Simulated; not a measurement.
# Y2Pd4, PBE: a self-consistent calculation at fixed positions

Program: an electronic-structure code (development build), plane waves with its own PAW datasets. The cell is a known structure type with other elements put in, then strained and with its atoms displaced. It was generated, and needn't be a real material.

## Input

Lengths are in Å, energies in eV and positions fractional. Keys for the starting density, mixing and convergence are left out.

```yaml
crystal:
  lattice:
    - [0.00029, 3.671771, 3.758509]
    - [3.713706, -0.020332, 3.77913]
    - [3.665756, 3.644443, 0.027618]
  atoms:
    - { symbol: "Y", position: [0.985247, 0.003141, 0.01035] }
    - { symbol: "Y", position: [0.230432, 0.269014, 0.241104] }
    - { symbol: Pd, position: [0.612865, 0.637308, 0.628257] }
    - { symbol: Pd, position: [0.125359, 0.612947, 0.618298] }
    - { symbol: Pd, position: [0.603144, 0.644566, 0.12869] }
    - { symbol: Pd, position: [0.613518, 0.117594, 0.650168] }
kpoints:
  mp_grid: { grid: [4, 4, 4], shift: [0.0, 0.0, 0.0] }
magnetization:
  spin_polarized: false
scf:
  occupations: { method: fermi_dirac }
  lower_state_search: "off"
hamiltonian:
  pseudopotentials: { kind: paw }
  xc: pbe
basis:
  ecutwfc: 420
```

## Result

- Free energy: -35592.7908 eV per cell, -5932.1318 eV per atom (its zero depends on the PAW datasets)
- Energy extrapolated to zero smearing: -35592.7430 eV per cell
- Valence electrons: 94
- k-points at the start of the run: 36
- Spin: not polarised

Electrons near each atom are the smooth valence density's integral over a sphere (radii in Å: Y 1.40, Pd 1.40). The spheres may overlap, only waves up to 11 Å⁻¹ are summed, and the values aren't ionic charges.

| Atom | Electrons |
|---|---|
| Y 1 | 9.00 |
| Y 2 | 9.00 |
| Pd 3 | 17.61 |
| Pd 4 | 17.62 |
| Pd 5 | 17.66 |
| Pd 6 | 17.62 |

Long-wave Fourier components of the smooth valence density, as its integral over the cell times exp(-iG·r), in electrons:

| h k l | d, Å | Re | Im |
|---|---|---|---|
| 0 1 0 | 4.311 | -12.1 | 14.6 |
| 1 0 0 | 4.280 | -15.0 | 10.8 |
| 1 1 1 | 4.279 | -12.6 | -13.9 |
| 0 0 1 | 4.237 | -11.4 | 13.6 |
| 1 1 0 | 3.755 | -2.44 | 0.33 |
| 0 1 1 | 3.689 | 3.73 | -0.21 |
| 1 0 1 | 3.668 | -2.37 | -1.00 |
| 1 2 1 | 2.649 | 8.65 | 1.26 |
| 2 1 1 | 2.627 | 8.69 | 1.15 |
| 0 1 -1 | 2.621 | 8.94 | -1.88 |
| 1 -1 0 | 2.618 | 8.16 | 6.32 |
| 1 0 -1 | 2.615 | 8.50 | 3.13 |
| 1 1 2 | 2.584 | 8.25 | 0.60 |
| 1 2 0 | 2.265 | 17.4 | 15.0 |

This state isn't known to be the ground state.
